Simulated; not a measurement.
# Li4Tl4As6, a composed functional: a self-consistent calculation at fixed positions

Program: an electronic-structure code (development build), plane waves with its own PAW datasets. The cell is a known structure type with other elements put in, at an estimated volume, with no exact symmetry. It was generated, and needn't be a real material.

## Input

Lengths are in Å, energies in eV and positions fractional. Keys for the starting density, mixing and convergence are left out.

```yaml
crystal:
  lattice:
    - [0.02434965, 4.02100878, 0.00803999]
    - [7.61392841, -1.96433759, 0.04919348]
    - [-1.02328102, 1.9864938, -9.18417728]
  atoms:
    - { symbol: Li, position: [0.330295, 0.898587, 0.293981] }
    - { symbol: Li, position: [0.63844, 0.12322, 0.641966] }
    - { symbol: Li, position: [0.40284, 0.745423, 0.919602] }
    - { symbol: Li, position: [0.608167, 0.313522, 0.024502] }
    - { symbol: Tl, position: [0.043179, 0.708613, 0.683559] }
    - { symbol: Tl, position: [0.927825, 0.257092, 0.327353] }
    - { symbol: Tl, position: [0.433125, 0.492959, 0.674812] }
    - { symbol: Tl, position: [0.653123, 0.540854, 0.356418] }
    - { symbol: As, position: [0.104298, 0.042983, 0.885975] }
    - { symbol: As, position: [0.915427, 0.978155, 0.150584] }
    - { symbol: As, position: [0.225755, 0.521977, 0.200937] }
    - { symbol: As, position: [0.876862, 0.455096, 0.803797] }
    - { symbol: As, position: [0.376971, 0.24171, 0.458279] }
    - { symbol: As, position: [0.616645, 0.784885, 0.54173] }
kpoints:
  mp_grid: { grid: [5, 3, 2], shift: [0.0, 0.5, 0.5] }
magnetization:
  spin_polarized: false
scf:
  occupations: { method: gaussian, width: 0.0323 }
  lower_state_search: "off"
hamiltonian:
  pseudopotentials: { kind: paw }
  xc: { exchange: { rpbe: 0.24, b88: 0.76 }, correlation: pbesol }
basis:
  ecutwfc: 420
```

## Result

- Free energy: -76028.6164 eV per cell, -5430.6155 eV per atom (its zero depends on the PAW datasets)
- Energy extrapolated to zero smearing: -76028.6156 eV per cell
- Valence electrons: 154
- k-points at the start of the run: 15
- Spin: not polarised

Electrons near each atom are the smooth valence density's integral over a sphere (radii in Å: Li 1.40, Tl 1.40, As 1.40). The spheres may overlap, only waves up to 11 Å⁻¹ are summed, and the values aren't ionic charges.

| Atom | Electrons |
|---|---|
| Li 1 | 2.69 |
| Li 2 | 2.58 |
| Li 3 | 2.47 |
| Li 4 | 2.56 |
| Tl 5 | 11.92 |
| Tl 6 | 11.93 |
| Tl 7 | 12.01 |
| Tl 8 | 11.85 |
| As 9 | 13.89 |
| As 10 | 14.10 |
| As 11 | 14.41 |
| As 12 | 14.67 |
| As 13 | 14.67 |
| As 14 | 14.50 |

Long-wave Fourier components of the smooth valence density, as its integral over the cell times exp(-iG·r), in electrons:

| h k l | d, Å | Re | Im |
|---|---|---|---|
| 0 0 1 | 9.181 | -19.9 | -0.35 |
| 0 1 0 | 7.572 | -19.3 | -2.13 |
| 0 1 -1 | 6.215 | 29.1 | 3.11 |
| 0 1 1 | 5.528 | 2.91 | -7.04 |
| 0 0 2 | 4.590 | -19.5 | 3.64 |
| 0 1 -2 | 4.150 | -0.87 | -1.23 |
| 1 0 0 | 3.839 | 9.83 | -0.04 |
| 1 -1 1 | 3.812 | 14.7 | -6.53 |
| 1 0 1 | 3.786 | 28.3 | -5.15 |
| 0 2 0 | 3.786 | 17.2 | -1.68 |
| 1 -1 0 | 3.771 | 21.4 | 3.89 |
| 0 1 2 | 3.733 | 49.4 | -3.81 |
| 0 2 -1 | 3.656 | 36.0 | 3.08 |
| 0 2 1 | 3.362 | 35.1 | -1.95 |

This state isn't known to be the ground state.
